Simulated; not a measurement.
# S7KP2Sb, PBE: a self-consistent calculation at fixed positions

Program: an electronic-structure code (development build), plane waves with its own PAW datasets. The cell is a crystal's, with a point defect. It was generated, and needn't be a real material.

## Input

Lengths are in Å, energies in eV and positions fractional. Keys for the starting density, mixing and convergence are left out.

```yaml
crystal:
  lattice:
    - [4.418347, 5.013058, -0.002905]
    - [4.413806, -5.009072, -0.008116]
    - [0.994629, -0.002816, -6.280234]
  atoms:
    - { symbol: S, position: [0.706094, 0.629068, 0.308264] }
    - { symbol: S, position: [0.368228, 0.299262, 0.712645] }
    - { symbol: S, position: [0.887342, 0.517564, 0.816042] }
    - { symbol: S, position: [0.489809, 0.11062, 0.175897] }
    - { symbol: K, position: [0.917329, 0.083611, 0.511808] }
    - { symbol: P, position: [0.968914, 0.646606, 0.079824] }
    - { symbol: P, position: [0.351503, 0.043141, 0.914576] }
    - { symbol: Sb, position: [0.498173, 0.502728, 0.98757] }
    - { symbol: S, position: [0.023688, 0.975075, 0.997211] }
    - { symbol: S, position: [0.167975, 0.530118, 0.251065] }
    - { symbol: S, position: [0.464121, 0.820119, 0.733871] }
kpoints:
  mp_grid: { grid: [3, 3, 3], shift: [0.0, 0.5, 0.5] }
magnetization:
  spin_polarized: false
scf:
  occupations: { method: fermi_dirac, width: 0.0262 }
  lower_state_search: "off"
hamiltonian:
  pseudopotentials: { kind: paw }
  xc: pbe
basis:
  ecutwfc: 420
```

## Result

- Free energy: -15852.2438 eV per cell, -1441.1131 eV per atom (its zero depends on the PAW datasets)
- Energy extrapolated to zero smearing: -15852.2438 eV per cell
- Valence electrons: 76
- k-points at the start of the run: 14
- Spin: not polarised

Electrons near each atom are the smooth valence density's integral over a sphere (radii in Å: S 1.32, K 1.40, P 1.39, Sb 1.40). The spheres may overlap, only waves up to 11 Å⁻¹ are summed, and the values aren't ionic charges.

| Atom | Electrons |
|---|---|
| S 1 | 5.33 |
| S 2 | 5.53 |
| S 3 | 5.40 |
| S 4 | 5.39 |
| K 5 | 7.79 |
| P 6 | 5.40 |
| P 7 | 5.38 |
| Sb 8 | 13.04 |
| S 9 | 5.42 |
| S 10 | 5.48 |
| S 11 | 5.36 |

Long-wave Fourier components of the smooth valence density, as its integral over the cell times exp(-iG·r), in electrons:

| h k l | d, Å | Re | Im |
|---|---|---|---|
| 1 0 0 | 6.583 | -8.35 | -0.86 |
| 0 1 0 | 6.576 | -9.04 | 0.99 |
| 0 0 1 | 6.279 | 17.7 | 1.97 |
| 1 -1 0 | 5.011 | 12.9 | -4.48 |
| 0 1 1 | 4.839 | -8.54 | 6.82 |
| 1 0 1 | 4.838 | -8.55 | -9.38 |
| 1 1 0 | 4.361 | 4.12 | 0.07 |
| 1 0 -1 | 4.297 | -13.4 | -1.31 |
| 0 1 -1 | 4.292 | -13.6 | 1.22 |
| 1 -1 -1 | 3.919 | 5.56 | -13.2 |
| 1 -1 1 | 3.915 | 5.02 | -10.0 |
| 1 1 1 | 3.880 | 9.57 | 2.47 |
| 1 1 -1 | 3.343 | -1.84 | -0.48 |
| 2 0 0 | 3.291 | 18.0 | 10.1 |

This state isn't known to be the ground state.
